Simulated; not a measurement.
# Cu2CaSSe, r2SCAN: a self-consistent calculation at fixed positions

Program: an electronic-structure code (development build), plane waves with its own PAW datasets. The cell is a crystal's, with a point defect. It was generated, and needn't be a real material.

## Input

Lengths are in Å, energies in eV and positions fractional. Keys for the starting density, mixing and convergence are left out.

```yaml
crystal:
  lattice:
    - [1.968013, 3.386537, 0.00339]
    - [-1.946565, 3.374154, 0.04581]
    - [-0.070231, 0.047028, 6.71104]
  atoms:
    - { symbol: Cu, position: [0.406232, 0.290834, 0.367894] }
    - { symbol: Cu, position: [0.692629, 0.653703, 0.614113] }
    - { symbol: Ca, position: [0.058089, 0.974313, 0.96254] }
    - { symbol: S, position: [0.371304, 0.304164, 0.729864] }
    - { symbol: Se, position: [0.746371, 0.592301, 0.295159] }
kpoints:
  mp_grid: { grid: [5, 5, 3], shift: [0.5, 0.0, 0.0] }
magnetization:
  spin_polarized: false
scf:
  occupations: { method: fermi_dirac }
  lower_state_search: "off"
hamiltonian:
  pseudopotentials: { kind: paw }
  xc: r2scan
basis:
  ecutwfc: 500
```

## Result

- Free energy: -21472.4415 eV per cell, -4294.4883 eV per atom (its zero depends on the PAW datasets)
- Energy extrapolated to zero smearing: -21472.4414 eV per cell
- Valence electrons: 70
- k-points at the start of the run: 38
- Spin: not polarised

Electrons near each atom are the smooth valence density's integral over a sphere (radii in Å: Cu 1.40, Ca 1.40, S 1.32, Se 1.40). The spheres may overlap, only waves up to 11 Å⁻¹ are summed, and the values aren't ionic charges.

| Atom | Electrons |
|---|---|
| Cu 1 | 18.95 |
| Cu 2 | 18.92 |
| Ca 3 | 8.47 |
| S 4 | 5.57 |
| Se 5 | 15.57 |

Long-wave Fourier components of the smooth valence density, as its integral over the cell times exp(-iG·r), in electrons:

| h k l | d, Å | Re | Im |
|---|---|---|---|
| 0 0 1 | 6.709 | -22.0 | -8.50 |
| 1 0 0 | 3.397 | -14.9 | 13.1 |
| 1 1 0 | 3.380 | -15.4 | -6.45 |
| 0 1 0 | 3.377 | -17.4 | 2.16 |
| 0 0 2 | 3.355 | -6.84 | 8.42 |
| 0 1 1 | 3.048 | 6.65 | 6.49 |
| 1 0 -1 | 3.045 | 19.6 | -14.9 |
| 1 1 1 | 3.036 | 23.7 | 4.68 |
| 1 0 1 | 3.017 | 15.4 | -4.40 |
| 1 1 -1 | 3.001 | 9.43 | -2.72 |
| 0 1 -1 | 2.986 | 27.0 | -6.52 |
| 0 1 2 | 2.411 | 30.2 | 2.55 |
| 1 0 -2 | 2.401 | -9.39 | -1.64 |
| 1 1 2 | 2.398 | -9.72 | 4.52 |

This state isn't known to be the ground state.
